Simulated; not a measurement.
# C2Cl2O4Pb2, a composed functional: a self-consistent calculation at fixed positions

Program: an electronic-structure code (development build), plane waves with its own PAW datasets. The cell is strained, with displaced atoms. It was generated, and needn't be a real material.

## Input

Lengths are in Å, energies in eV and positions fractional. Keys for the starting density, mixing and convergence are left out.

```yaml
crystal:
  lattice:
    - [2.892157, 2.844772, 0.005162]
    - [2.889447, -2.842029, 0.008991]
    - [0.813697, 0.006516, -9.05248]
  atoms:
    - { symbol: C, position: [0.630142, 0.351793, 0.495024] }
    - { symbol: C, position: [0.349503, 0.627255, 0.493351] }
    - { symbol: Cl, position: [0.26097, 0.296003, 0.891634] }
    - { symbol: Cl, position: [0.719138, 0.732682, 0.108769] }
    - { symbol: O, position: [0.79263, 0.327359, 0.605902] }
    - { symbol: O, position: [0.666609, 0.220888, 0.392607] }
    - { symbol: O, position: [0.194233, 0.675288, 0.399453] }
    - { symbol: O, position: [0.33318, 0.77838, 0.612813] }
    - { symbol: Pb, position: [0.773673, 0.787896, 0.77381] }
    - { symbol: Pb, position: [0.198846, 0.231457, 0.209263] }
kpoints:
  mp_grid: { grid: [5, 5, 2], shift: [0.5, 0.0, 0.0] }
magnetization:
  spin_polarized: false
scf:
  occupations: { method: fermi_dirac }
  lower_state_search: "off"
hamiltonian:
  pseudopotentials: { kind: paw }
  xc: { exchange: { slater: 0.29, b88: 0.71 }, correlation: lda }
basis:
  ecutwfc: 420
```

## Result

- Free energy: -28791.9767 eV per cell, -2879.1977 eV per atom (its zero depends on the PAW datasets)
- Energy extrapolated to zero smearing: -28791.9767 eV per cell
- Valence electrons: 74
- k-points at the start of the run: 26
- Spin: not polarised

Electrons near each atom are the smooth valence density's integral over a sphere (radii in Å: C 1.06, Cl 1.28, O 0.95, Pb 1.40). The spheres may overlap, only waves up to 11 Å⁻¹ are summed, and the values aren't ionic charges.

| Atom | Electrons |
|---|---|
| C 1 | 6.49 |
| C 2 | 6.33 |
| Cl 3 | 6.26 |
| Cl 4 | 6.25 |
| O 5 | 6.04 |
| O 6 | 6.28 |
| O 7 | 6.27 |
| O 8 | 5.99 |
| Pb 9 | 11.83 |
| Pb 10 | 11.80 |

Long-wave Fourier components of the smooth valence density, as its integral over the cell times exp(-iG·r), in electrons:

| h k l | d, Å | Re | Im |
|---|---|---|---|
| 0 0 1 | 9.054 | -10.4 | 0.38 |
| 0 0 2 | 4.527 | -5.71 | -1.74 |
| 1 0 0 | 4.048 | -2.37 | 0.20 |
| 0 1 0 | 4.045 | -4.99 | -0.22 |
| 1 0 1 | 3.784 | -6.90 | -1.98 |
| 0 1 1 | 3.779 | -7.77 | -0.01 |
| 0 1 -1 | 3.613 | 17.0 | -1.19 |
| 1 0 -1 | 3.613 | 16.0 | 0.42 |
| 1 0 2 | 3.116 | -4.35 | -1.40 |
| 0 1 2 | 3.111 | -4.41 | -1.37 |
| 0 0 3 | 3.018 | -8.23 | -2.12 |
| 0 1 -2 | 2.930 | -8.01 | -0.10 |
| 1 0 -2 | 2.929 | -7.64 | -0.82 |
| 1 1 0 | 2.880 | -2.43 | 0.62 |

This state isn't known to be the ground state.
